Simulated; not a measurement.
# UO2, r2SCAN +U with spin-orbit coupling: a self-consistent calculation at fixed positions

Program: an electronic-structure code (development build), plane waves with its own PAW datasets. The cell is a known structure type with other elements put in, at an estimated volume. It was generated, and needn't be a real material.

## Input

Lengths are in Å, energies in eV and positions fractional. Keys for the starting density, mixing and convergence are left out.

```yaml
crystal:
  lattice:
    - [0.0, 2.7778821, 2.7778821]
    - [2.7778821, 0.0, 2.7778821]
    - [2.7778821, 2.7778821, 0.0]
  atoms:
    - { symbol: U, position: [0.0, 0.0, 0.0] }
    - { symbol: O, position: [0.25, 0.25, 0.25] }
    - { symbol: O, position: [0.75, 0.75, 0.75] }
kpoints:
  mp_grid: { grid: [6, 6, 6], shift: [0.0, 0.0, 0.0] }
magnetization:
  noncollinear: true
  spin_orbit: true
scf:
  occupations: { method: fermi_dirac, width: 0.0241 }
hamiltonian:
  pseudopotentials: { kind: paw_fr }
  xc: r2scan
  hubbard:
    projectors: all-electron-ortho-atomic
    sites: [{ species: U, l: f, u_eff: 7.41 }]
basis:
  ecutwfc: 500
```

## Result

- Free energy: -15209.1971 eV per cell, -5069.7324 eV per atom (its zero depends on the PAW datasets)
- Energy extrapolated to zero smearing: -15209.1971 eV per cell
- Valence electrons: 26
- k-points at the start of the run: 112 (the crystal's symmetry wasn't imposed)
- Spin: spinor wavefunctions, with every site's spin moment under 0.01 μB

Electrons near each atom are the smooth valence density's integral over a sphere (radii in Å: U 1.40, O 0.95). The spheres may overlap, only waves up to 11 Å⁻¹ are summed, and the values aren't ionic charges.

| Atom | Electrons |
|---|---|
| U 1 | 10.66 |
| O 2 | 5.78 |
| O 3 | 5.78 |

Eigenvalues of the Hubbard occupation matrices (spin and orbital together):

- U 1 5f: 0.02 0.02 0.02 0.02 0.02 0.02 0.02 0.02 0.03 0.03 0.08 0.08 1.00 1.00

Long-wave Fourier components of the smooth valence density, as the integral over the cell of the density times exp(-iG·r), in electrons:

| h k l | d, Å | Re | Im |
|---|---|---|---|
| 0 0 1 | 3.208 | 6.04 | 0.00 |
| 0 1 0 | 3.208 | 6.02 | 0.00 |
| 1 0 0 | 3.208 | 6.02 | 0.00 |
| 1 1 1 | 3.208 | 6.02 | 0.00 |
| 0 1 1 | 2.778 | -3.98 | 0.00 |
| 1 0 1 | 2.778 | -3.98 | 0.00 |
| 1 1 0 | 2.778 | -3.98 | 0.00 |
| 1 2 1 | 1.964 | 7.91 | 0.00 |
| 2 1 1 | 1.964 | 7.91 | 0.00 |
| 0 1 -1 | 1.964 | 7.88 | 0.00 |
| 1 0 -1 | 1.964 | 7.88 | 0.00 |
| 1 1 2 | 1.964 | 7.88 | 0.00 |
| 1 -1 0 | 1.964 | 7.91 | 0.00 |
| 0 1 2 | 1.675 | 0.89 | 0.00 |

A later search on this cell and these settings reached a lower state, so the state above isn't the ground state. An open f shell has many self-consistent states, and a run often ends in a higher one.
